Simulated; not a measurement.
# Br4Se4, BLYP: a self-consistent calculation at fixed positions

Program: an electronic-structure code (development build), plane waves with its own PAW datasets. The cell is a slab in vacuum. It was generated, and needn't be a real material.

## Input

Lengths are in Å, energies in eV and positions fractional. Keys for the starting density, mixing and convergence are left out.

```yaml
crystal:
  lattice:
    - [14.093244, 0.0, 0.0]
    - [-0.003605, -6.736495, 0.0]
    - [0.0, 0.0, 14.426253]
  atoms:
    - { symbol: Br, position: [0.836393, 0.971831, 0.03023] }
    - { symbol: Br, position: [0.157933, 0.89908, 0.03291] }
    - { symbol: Br, position: [0.67497, 0.522617, 0.055907] }
    - { symbol: Br, position: [0.333417, 0.334121, 0.038444] }
    - { symbol: Se, position: [0.95609, 0.035149, 0.140853] }
    - { symbol: Se, position: [0.04103, 0.767743, 0.144878] }
    - { symbol: Se, position: [0.544205, 0.525276, 0.166447] }
    - { symbol: Se, position: [0.432451, 0.260893, 0.141531] }
kpoints:
  mp_grid: { grid: [2, 3, 1], shift: [0.5, 0.0, 0.0] }
magnetization:
  spin_polarized: false
scf:
  occupations: { method: fermi_dirac }
  lower_state_search: "off"
hamiltonian:
  pseudopotentials: { kind: paw }
  xc: blyp
basis:
  ecutwfc: 420
```

## Result

- Free energy: -33099.7040 eV per cell, -4137.4630 eV per atom (its zero depends on the PAW datasets)
- Energy extrapolated to zero smearing: -33099.7033 eV per cell
- Valence electrons: 92
- k-points at the start of the run: 3
- Spin: not polarised

Electrons near each atom are the smooth valence density's integral over a sphere (radii in Å: Br 1.40, Se 1.40). The spheres may overlap, only waves up to 11 Å⁻¹ are summed, and the values aren't ionic charges.

| Atom | Electrons |
|---|---|
| Br 1 | 6.00 |
| Br 2 | 5.98 |
| Br 3 | 5.96 |
| Br 4 | 6.26 |
| Se 5 | 15.07 |
| Se 6 | 15.01 |
| Se 7 | 14.81 |
| Se 8 | 15.15 |

Long-wave Fourier components of the smooth valence density, as its integral over the cell times exp(-iG·r), in electrons:

| h k l | d, Å | Re | Im |
|---|---|---|---|
| 0 0 1 | 14.426 | 63.3 | -56.7 |
| 1 0 0 | 14.093 | 1.55 | -1.51 |
| 1 0 1 | 10.081 | 2.56 | -0.46 |
| 1 0 -1 | 10.081 | 3.58 | -2.46 |
| 0 0 2 | 7.213 | 4.11 | -67.1 |
| 2 0 0 | 7.047 | 35.7 | 3.76 |
| 0 1 0 | 6.737 | 2.24 | -0.58 |
| 1 0 2 | 6.421 | 3.39 | -2.40 |
| 1 0 -2 | 6.421 | 5.75 | 0.54 |
| 2 0 1 | 6.332 | 18.3 | -30.7 |
| 2 0 -1 | 6.332 | 15.3 | 37.9 |
| 0 1 1 | 6.104 | 3.70 | 0.77 |
| 0 1 -1 | 6.104 | 4.40 | -2.26 |
| 1 -1 0 | 6.079 | 43.6 | -27.6 |

This state isn't known to be the ground state.
